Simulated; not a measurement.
# KNb3O6, r2SCANh: a self-consistent calculation at fixed positions

Program: an electronic-structure code (development build), plane waves with its own PAW datasets. The cell is a known structure type with other elements put in, at an estimated volume. It was generated, and needn't be a real material.

## Input

Lengths are in Å, energies in eV and positions fractional. Keys for the starting density, mixing and convergence are left out.

```yaml
crystal:
  lattice:
    - [5.708428, 3.295763, 1.163295]
    - [-5.708428, 3.295763, 1.163295]
    - [0.0, -6.591526, 1.163295]
  atoms:
    - { symbol: K, position: [0.7871, 0.7871, 0.7871] }
    - { symbol: Nb, position: [0.2862, 0.2863, 0.7965] }
    - { symbol: Nb, position: [0.7965, 0.2862, 0.2863] }
    - { symbol: Nb, position: [0.2863, 0.7965, 0.2862] }
    - { symbol: O, position: [0.0235, 0.7626, 0.5386] }
    - { symbol: O, position: [0.5386, 0.0235, 0.7626] }
    - { symbol: O, position: [0.7626, 0.5386, 0.0235] }
    - { symbol: O, position: [0.5386, 0.7626, 0.0235] }
    - { symbol: O, position: [0.7626, 0.0235, 0.5386] }
    - { symbol: O, position: [0.0235, 0.5386, 0.7626] }
kpoints:
  mp_grid: { grid: [3, 3, 3], shift: [0, 0, 0] }
magnetization:
  spin_polarized: false
scf:
  occupations: { method: fermi_dirac }
hamiltonian:
  pseudopotentials: { kind: paw }
  xc: r2scanh
basis:
  ecutwfc: 500
```

## Result

The hybrid ran on the mesh above. Its free energy and density were then corrected to a 6×6×6 mesh, by adding the change that an r2SCAN run showed between the two meshes.

- Free energy: -18640.4096 eV per cell, -1864.0410 eV per atom (its zero depends on the PAW datasets)
- Valence electrons: 84
- k-points at the start of the run: 6
- Spin: not polarised

Electrons near each atom are the smooth valence density's integral over a sphere (radii in Å: K 1.40, Nb 1.40, O 0.95). The spheres may overlap, only waves up to 11 Å⁻¹ are summed, and the values aren't ionic charges.

| Atom | Electrons |
|---|---|
| K 1 | 7.94 |
| Nb 2 | 11.57 |
| Nb 3 | 11.57 |
| Nb 4 | 11.57 |
| O 5 | 5.77 |
| O 6 | 5.77 |
| O 7 | 5.77 |
| O 8 | 5.77 |
| O 9 | 5.77 |
| O 10 | 5.77 |

Long-wave Fourier components of the smooth valence density, as its integral over the cell times exp(-iG·r), in electrons:

| h k l | d, Å | Re | Im |
|---|---|---|---|
| 0 1 -1 | 5.708 | -13.0 | 0.01 |
| 1 0 -1 | 5.708 | -13.0 | -0.01 |
| 1 -1 0 | 5.708 | -13.0 | 0.01 |
| 1 -2 1 | 3.296 | 4.57 | -0.75 |
| 1 1 -2 | 3.296 | 4.57 | -0.75 |
| 2 -1 -1 | 3.296 | 4.57 | 0.75 |
| 1 0 0 | 3.291 | 0.98 | 8.58 |
| 0 0 1 | 3.291 | 0.98 | 8.58 |
| 0 1 0 | 3.291 | 0.98 | 8.58 |
| 0 2 -2 | 2.854 | 15.0 | 0.00 |
| 2 0 -2 | 2.854 | 15.0 | 0.00 |
| 2 -2 0 | 2.854 | 15.0 | 0.00 |
| 1 1 -1 | 2.851 | 7.15 | 14.0 |
| 1 -1 1 | 2.851 | 7.15 | 14.0 |

This state isn't known to be the ground state.
